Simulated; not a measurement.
# YbS2Rb, PBEsol: a self-consistent calculation at fixed positions

Program: an electronic-structure code (development build), plane waves with its own PAW datasets. The cell is a known structure type with other elements put in, at an estimated volume. It was generated, and needn't be a real material.

## Input

Lengths are in Å, energies in eV and positions fractional. Keys for the starting density, mixing and convergence are left out.

```yaml
crystal:
  lattice:
    - [2.021013, 3.50049, 0.0]
    - [-2.021013, 3.50049, 0.0]
    - [0.0, -2.33366, 7.710002]
  atoms:
    - { symbol: Yb, position: [0.5, 0.5, 0.5] }
    - { symbol: S, position: [0.2303, 0.2303, 0.6909] }
    - { symbol: S, position: [0.7697, 0.7697, 0.3091] }
    - { symbol: Rb, position: [0.0, 0.0, 0.0] }
kpoints:
  mp_grid: { grid: [5, 5, 3], shift: [0.0, 0.0, 0.0] }
magnetization:
  spin_polarized: false
scf:
  occupations: { method: gaussian, width: 0.0139 }
  lower_state_search: "off"
hamiltonian:
  pseudopotentials: { kind: paw }
  xc: pbesol
basis:
  ecutwfc: 420
```

## Result

- Free energy: -18669.6720 eV per cell, -4667.4180 eV per atom (its zero depends on the PAW datasets)
- Energy extrapolated to zero smearing: -18669.6718 eV per cell
- Valence electrons: 45
- k-points at the start of the run: 24
- Spin: not polarised

Electrons near each atom are the smooth valence density's integral over a sphere (radii in Å: Yb 1.40, S 1.32, Rb 1.40). The spheres may overlap, only waves up to 11 Å⁻¹ are summed, and the values aren't ionic charges.

| Atom | Electrons |
|---|---|
| Yb 1 | 21.98 |
| S 2 | 5.30 |
| S 3 | 5.30 |
| Rb 4 | 7.48 |

Long-wave Fourier components of the smooth valence density, as the integral over the cell of the density times exp(-iG·r), in electrons:

| h k l | d, Å | Re | Im |
|---|---|---|---|
| 0 0 1 | 7.710 | -18.5 | 0.00 |
| 0 0 2 | 3.855 | 18.3 | 0.00 |
| 0 1 0 | 3.461 | -11.9 | 0.00 |
| 1 0 0 | 3.461 | -11.9 | 0.00 |
| 1 1 -1 | 3.461 | -11.9 | 0.00 |
| 0 1 -1 | 3.350 | 16.0 | 0.00 |
| 1 0 -1 | 3.350 | 16.0 | 0.00 |
| 1 1 0 | 3.350 | 16.0 | 0.00 |
| 1 1 -2 | 2.994 | 25.2 | 0.00 |
| 0 1 1 | 2.994 | 25.2 | 0.00 |
| 1 0 1 | 2.994 | 25.2 | 0.00 |
| 0 1 -2 | 2.791 | -9.22 | 0.00 |
| 1 0 -2 | 2.791 | -9.22 | 0.00 |
| 1 1 1 | 2.791 | -9.22 | 0.00 |

This state isn't known to be the ground state.
